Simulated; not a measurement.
# Sm2Cd2, r2SCAN +U: a self-consistent calculation at fixed positions

Program: an electronic-structure code (development build), plane waves with its own PAW datasets. The cell matches entry 1524567 of the Crystallography Open Database, at 0.990 times its volume per atom.

## Input

Lengths are in Å, energies in eV and positions fractional. Keys for the starting density, mixing and convergence are left out.

```yaml
crystal:
  lattice:
    - [3.75816658, 0.0, 3.75816658]
    - [0.0, 3.75816658, 0.0]
    - [3.75816658, 0.0, -3.75816658]
  atoms:
    - { symbol: Sm, position: [0.0, 0.5, 0.5], spin: 5.0 }
    - { symbol: Sm, position: [0.5, 0.5, 0.0], spin: -5.0 }
    - { symbol: Cd, position: [0.0, 0.0, 0.0], spin: 0.0 }
    - { symbol: Cd, position: [0.5, 0.0, 0.5], spin: 0.0 }
kpoints:
  mp_grid: { grid: [4, 5, 4], shift: [0.0, 0.5, 0.0] }
magnetization:
  spin_polarized: true
scf:
  occupations: { method: fermi_dirac }
hamiltonian:
  pseudopotentials: { kind: paw }
  xc: r2scan
  hubbard:
    projectors: all-electron-ortho-atomic
    sites: [{ species: Sm, l: f, u_eff: 6.78 }]
basis:
  ecutwfc: 500
```

## Result

- Free energy: -33053.1166 eV per cell, -8263.2792 eV per atom (its zero depends on the PAW datasets)
- Energy extrapolated to zero smearing: -33053.0823 eV per cell
- Valence electrons: 72
- k-points at the start of the run: 42 (the crystal's symmetry wasn't imposed)
- Spin: collinear
- Total spin moment of the cell: about 0.0 μB

Electrons near each atom are the smooth valence density's integral over a sphere (radii in Å: Sm 1.40, Cd 1.40). The spheres may overlap, only waves up to 11 Å⁻¹ are summed, and the values aren't ionic charges. The spin moments are the program's own, from other spheres that don't overlap.

| Atom | Electrons | Spin moment, μB |
|---|---|---|
| Sm 1 | 13.89 | 6.04 |
| Sm 2 | 13.89 | -6.04 |
| Cd 3 | 18.86 | 0.00 |
| Cd 4 | 18.86 | 0.00 |

Long-wave Fourier components of the smooth valence density, as its integral over the cell times exp(-iG·r), in electrons:

| h k l | d, Å | Re | Im |
|---|---|---|---|
| 0 1 0 | 3.758 | 9.55 | 0.00 |
| 1 0 1 | 3.758 | 9.55 | 0.00 |
| 1 0 -1 | 3.758 | 9.55 | 0.00 |
| 0 0 2 | 2.657 | 40.2 | 0.00 |
| 1 1 1 | 2.657 | 40.2 | 0.00 |
| 1 1 -1 | 2.657 | 40.2 | 0.00 |
| 1 -1 1 | 2.657 | 40.2 | 0.00 |
| 1 -1 -1 | 2.657 | 40.2 | 0.00 |
| 2 0 0 | 2.657 | 40.3 | 0.00 |
| 0 1 2 | 2.170 | 7.89 | 0.00 |
| 0 1 -2 | 2.170 | 7.89 | 0.00 |
| 2 1 0 | 2.170 | 7.94 | 0.00 |
| 2 -1 0 | 2.170 | 7.94 | 0.00 |
| 0 2 0 | 1.879 | 26.4 | 0.00 |

This state isn't known to be the ground state. An open f shell has many self-consistent states, and a run often ends in a higher one.
